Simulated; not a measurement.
# Tb6Ti2, r2SCAN: a self-consistent calculation at fixed positions

Program: an electronic-structure code (development build), plane waves with its own PAW datasets. The cell is a known structure type with other elements put in, at an estimated volume. It was generated, and needn't be a real material.

## Input

Lengths are in Å, energies in eV and positions fractional. Keys for the starting density, mixing and convergence are left out.

```yaml
crystal:
  lattice:
    - [4.28923298, 4.28923298, 0.0]
    - [-4.28923298, 4.28923298, 0.0]
    - [2.14461649, 2.14461649, -4.94363814]
  atoms:
    - { symbol: Tb, position: [0.0, 0.5, 0.0] }
    - { symbol: Tb, position: [0.5, 0.0, 0.0] }
    - { symbol: Tb, position: [0.0, 0.75, 0.5] }
    - { symbol: Tb, position: [0.5, 0.25, 0.5] }
    - { symbol: Tb, position: [0.0, 0.25, 0.5] }
    - { symbol: Tb, position: [0.5, 0.75, 0.5] }
    - { symbol: Ti, position: [0.0, 0.0, 0.0] }
    - { symbol: Ti, position: [0.5, 0.5, 0.0] }
kpoints:
  mp_grid: { grid: [4, 3, 4], shift: [0.0, 0.5, 0.5] }
magnetization:
  spin_polarized: true
scf:
  occupations: { method: methfessel_paxton, width: 0.0131 }
hamiltonian:
  pseudopotentials: { kind: paw }
  xc: r2scan
basis:
  ecutwfc: 500
```

## Result

- Free energy: -64747.2241 eV per cell, -8093.4030 eV per atom (its zero depends on the PAW datasets)
- Energy extrapolated to zero smearing: -64747.2241 eV per cell
- Valence electrons: 138
- k-points at the start of the run: 24 (the crystal's symmetry wasn't imposed)
- Spin: collinear
- Total spin moment of the cell: about -11.1 μB

Electrons near each atom are the smooth valence density's integral over a sphere (radii in Å: Tb 1.40, Ti 1.40). The spheres may overlap, only waves up to 11 Å⁻¹ are summed, and the values aren't ionic charges. The spin moments are the program's own, from other spheres that don't overlap.

| Atom | Electrons | Spin moment, μB |
|---|---|---|
| Tb 1 | 17.00 | 6.26 |
| Tb 2 | 17.00 | 6.26 |
| Tb 3 | 17.02 | -6.18 |
| Tb 4 | 17.02 | -6.18 |
| Tb 5 | 17.02 | -6.18 |
| Tb 6 | 17.02 | -6.18 |
| Ti 7 | 10.80 | 0.47 |
| Ti 8 | 10.80 | 0.47 |

Long-wave Fourier components of the smooth valence density, as its integral over the cell times exp(-iG·r), in electrons:

| h k l | d, Å | Re | Im |
|---|---|---|---|
| 0 0 1 | 4.944 | -11.2 | 0.00 |
| 1 1 0 | 3.935 | -10.0 | 0.00 |
| 1 1 1 | 3.935 | -10.0 | 0.00 |
| 1 -1 0 | 3.935 | -10.0 | 0.00 |
| 1 -1 1 | 3.935 | -10.0 | 0.00 |
| 0 2 0 | 3.033 | -8.51 | 0.00 |
| 2 0 1 | 3.033 | -8.51 | 0.00 |
| 1 1 2 | 2.613 | -7.67 | 0.00 |
| 1 1 -1 | 2.613 | -7.67 | 0.00 |
| 1 -1 2 | 2.613 | -7.67 | 0.00 |
| 1 -1 -1 | 2.613 | -7.67 | 0.00 |
| 0 2 1 | 2.585 | 73.0 | 0.00 |
| 0 2 -1 | 2.585 | 73.0 | 0.00 |
| 2 0 0 | 2.585 | 73.0 | 0.00 |

This state isn't known to be the ground state. An open f shell has many self-consistent states, and a run often ends in a higher one.
